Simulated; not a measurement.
# Se4Si2Cd, PBE: a self-consistent calculation at fixed positions

Program: an electronic-structure code (development build), plane waves with its own PAW datasets. The cell is a known structure type with other elements put in, then strained and with its atoms displaced. It was generated, and needn't be a real material.

## Input

Lengths are in Å, energies in eV and positions fractional. Keys for the starting density, mixing and convergence are left out.

```yaml
crystal:
  lattice:
    - [0.001472, 5.815544, 0.015791]
    - [5.844972, 0.001472, -0.018724]
    - [2.940713, 2.893757, -5.468474]
  atoms:
    - { symbol: Se, position: [0.44249, 0.419567, 0.676253] }
    - { symbol: Se, position: [0.643156, 0.153924, 0.214915] }
    - { symbol: Se, position: [0.898829, 0.899423, 0.722762] }
    - { symbol: Se, position: [0.134964, 0.632479, 0.23584] }
    - { symbol: Si, position: [0.773375, 0.208316, 0.482693] }
    - { symbol: Si, position: [0.537743, 0.470784, 0.98014] }
    - { symbol: Cd, position: [0.989031, 0.946899, 0.996718] }
kpoints:
  mp_grid: { grid: [4, 4, 4], shift: [0.5, 0.0, 0.0] }
magnetization:
  spin_polarized: false
scf:
  occupations: { method: fermi_dirac }
  lower_state_search: "off"
hamiltonian:
  pseudopotentials: { kind: paw }
  xc: pbe
basis:
  ecutwfc: 420
```

## Result

- Free energy: -31401.4495 eV per cell, -4485.9214 eV per atom (its zero depends on the PAW datasets)
- Energy extrapolated to zero smearing: -31401.3812 eV per cell
- Valence electrons: 92
- k-points at the start of the run: 32
- Spin: not polarised

Electrons near each atom are the smooth valence density's integral over a sphere (radii in Å: Se 1.40, Si 1.40, Cd 1.40). The spheres may overlap, only waves up to 11 Å⁻¹ are summed, and the values aren't ionic charges.

| Atom | Electrons |
|---|---|
| Se 1 | 14.94 |
| Se 2 | 15.24 |
| Se 3 | 15.30 |
| Se 4 | 15.05 |
| Si 5 | 3.33 |
| Si 6 | 3.29 |
| Cd 7 | 19.08 |

Long-wave Fourier components of the smooth valence density, as its integral over the cell times exp(-iG·r), in electrons:

| h k l | d, Å | Re | Im |
|---|---|---|---|
| 0 0 1 | 5.467 | 13.0 | -0.90 |
| 0 1 1 | 5.168 | 14.3 | 9.28 |
| 1 0 0 | 5.146 | 13.7 | 7.89 |
| 0 1 0 | 5.141 | 11.9 | 3.12 |
| 1 0 1 | 5.123 | 13.8 | 0.24 |
| 1 1 1 | 4.124 | 14.9 | 9.76 |
| 1 -1 0 | 4.121 | 15.2 | -6.66 |
| 1 -1 -1 | 3.304 | 4.40 | -49.1 |
| 1 1 2 | 3.293 | 20.8 | -38.9 |
| 1 1 0 | 3.291 | 31.1 | 47.9 |
| 1 -1 1 | 3.278 | 6.41 | 40.6 |
| 0 1 2 | 3.102 | 6.72 | 4.40 |
| 1 0 -1 | 3.096 | 17.5 | 2.92 |
| 0 1 -1 | 3.084 | 17.6 | 3.60 |

This state isn't known to be the ground state.
